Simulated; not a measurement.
# Pt3Si4Nd2, r2SCAN: a self-consistent calculation at fixed positions

Program: an electronic-structure code (development build), plane waves with its own PAW datasets. The cell is a crystal's, with a point defect. It was generated, and needn't be a real material.

## Input

Lengths are in Å, energies in eV and positions fractional. Keys for the starting density, mixing and convergence are left out.

```yaml
crystal:
  lattice:
    - [-2.084452, 2.064922, 4.7946]
    - [4.138507, -0.00465, -0.011144]
    - [2.075153, 6.20494, -4.803027]
  atoms:
    - { symbol: Pt, position: [0.088664, 0.242814, 0.606241] }
    - { symbol: Pt, position: [0.415013, 0.743456, 0.9125] }
    - { symbol: Pt, position: [0.895399, 0.744017, 0.364851] }
    - { symbol: Si, position: [0.075935, 0.447622, 0.300732] }
    - { symbol: Si, position: [0.572355, 0.346367, 0.829412] }
    - { symbol: Si, position: [0.447695, 0.614929, 0.165744] }
    - { symbol: Si, position: [0.967202, 0.685948, 0.70014] }
    - { symbol: Nd, position: [0.992533, 0.99489, 0.027042] }
    - { symbol: Nd, position: [0.576478, 0.991035, 0.5436] }
kpoints:
  mp_grid: { grid: [4, 5, 3], shift: [0.0, 0.5, 0.0] }
magnetization:
  spin_polarized: false
scf:
  occupations: { method: fermi_dirac }
  lower_state_search: standard
hamiltonian:
  pseudopotentials: { kind: paw }
  xc: r2scan
basis:
  ecutwfc: 500
```

## Result

- Free energy: -54856.6102 eV per cell, -6095.1789 eV per atom (its zero depends on the PAW datasets)
- Energy extrapolated to zero smearing: -54856.2765 eV per cell
- Valence electrons: 98
- k-points at the start of the run: 31
- Spin: not polarised

Electrons near each atom are the smooth valence density's integral over a sphere (radii in Å: Pt 1.40, Si 1.40, Nd 1.40). The spheres may overlap, only waves up to 11 Å⁻¹ are summed, and the values aren't ionic charges.

| Atom | Electrons |
|---|---|
| Pt 1 | 17.51 |
| Pt 2 | 17.68 |
| Pt 3 | 17.46 |
| Si 4 | 4.14 |
| Si 5 | 3.68 |
| Si 6 | 4.45 |
| Si 7 | 4.10 |
| Nd 8 | 11.63 |
| Nd 9 | 11.67 |

Long-wave Fourier components of the smooth valence density, as its integral over the cell times exp(-iG·r), in electrons:

| h k l | d, Å | Re | Im |
|---|---|---|---|
| 0 0 1 | 7.599 | -8.29 | 7.72 |
| 1 0 0 | 5.051 | 12.9 | -1.38 |
| 1 0 -1 | 4.791 | -24.3 | 1.55 |
| 1 -1 -1 | 3.807 | 16.2 | 11.8 |
| 0 0 2 | 3.799 | 17.6 | 4.49 |
| 1 0 1 | 3.794 | -2.04 | -18.7 |
| 0 1 0 | 3.792 | 11.5 | 14.6 |
| 1 -1 0 | 3.640 | 9.33 | 14.9 |
| 0 1 1 | 3.627 | 10.1 | 14.2 |
| 1 0 -2 | 3.480 | 3.39 | 7.08 |
| 1 -1 -2 | 3.208 | -12.1 | 16.4 |
| 0 1 -1 | 3.199 | -10.5 | 8.76 |
| 1 -1 1 | 2.928 | -15.7 | -1.90 |
| 0 1 2 | 2.922 | -15.1 | -5.71 |

This state isn't known to be the ground state.
